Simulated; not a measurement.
# InLaAg2, a composed functional: a self-consistent calculation at fixed positions

Program: an electronic-structure code (development build), plane waves with its own PAW datasets. The cell is a crystal's, with a point defect. It was generated, and needn't be a real material.

## Input

Lengths are in Å, energies in eV and positions fractional. Keys for the starting density, mixing and convergence are left out.

```yaml
crystal:
  lattice:
    - [-0.001667, 3.559756, 3.552852]
    - [3.509966, 0.005434, 3.54575]
    - [3.493363, 3.536051, 0.022038]
  atoms:
    - { symbol: In, position: [0.982499, 0.999309, 0.971989] }
    - { symbol: La, position: [0.491199, 0.521282, 0.465867] }
    - { symbol: Ag, position: [0.224822, 0.282324, 0.254564] }
    - { symbol: Ag, position: [0.75862, 0.761046, 0.728046] }
kpoints:
  mp_grid: { grid: [5, 5, 5], shift: [0.0, 0.0, 0.0] }
magnetization:
  spin_polarized: false
scf:
  occupations: { method: tetrahedron }
  lower_state_search: "off"
hamiltonian:
  pseudopotentials: { kind: paw }
  xc: { exchange: r2scan, correlation: pbesol }
basis:
  ecutwfc: 500
```

## Result

- Free energy: -27121.8757 eV per cell, -6780.4689 eV per atom (its zero depends on the PAW datasets)
- Valence electrons: 62
- k-points at the start of the run: 63
- Spin: not polarised

Electrons near each atom are the smooth valence density's integral over a sphere (radii in Å: In 1.40, La 1.40, Ag 1.40). The spheres may overlap, only waves up to 11 Å⁻¹ are summed, and the values aren't ionic charges.

| Atom | Electrons |
|---|---|
| In 1 | 11.50 |
| La 2 | 8.30 |
| Ag 3 | 18.18 |
| Ag 4 | 18.18 |

Long-wave Fourier components of the smooth valence density, as the integral over the cell of the density times exp(-iG·r), in electrons:

| h k l | d, Å | Re | Im |
|---|---|---|---|
| 1 0 0 | 4.087 | 6.56 | 0.88 |
| 1 1 1 | 4.084 | 4.40 | 1.85 |
| 0 1 0 | 4.076 | 1.47 | 1.13 |
| 0 0 1 | 4.050 | 0.92 | 0.23 |
| 1 0 1 | 3.545 | -14.8 | 0.82 |
| 1 1 0 | 3.538 | -14.4 | 2.96 |
| 0 1 1 | 3.502 | -14.1 | 4.21 |
| 2 1 1 | 2.515 | 30.3 | 3.46 |
| 1 -1 0 | 2.498 | 29.8 | 5.16 |
| 1 2 1 | 2.494 | 29.9 | -1.74 |
| 0 1 -1 | 2.494 | 29.9 | -6.08 |
| 1 1 2 | 2.485 | 29.4 | 4.24 |
| 1 0 -1 | 2.484 | 30.0 | -0.88 |
| 2 0 1 | 2.142 | 0.78 | 1.06 |

This state isn't known to be the ground state.
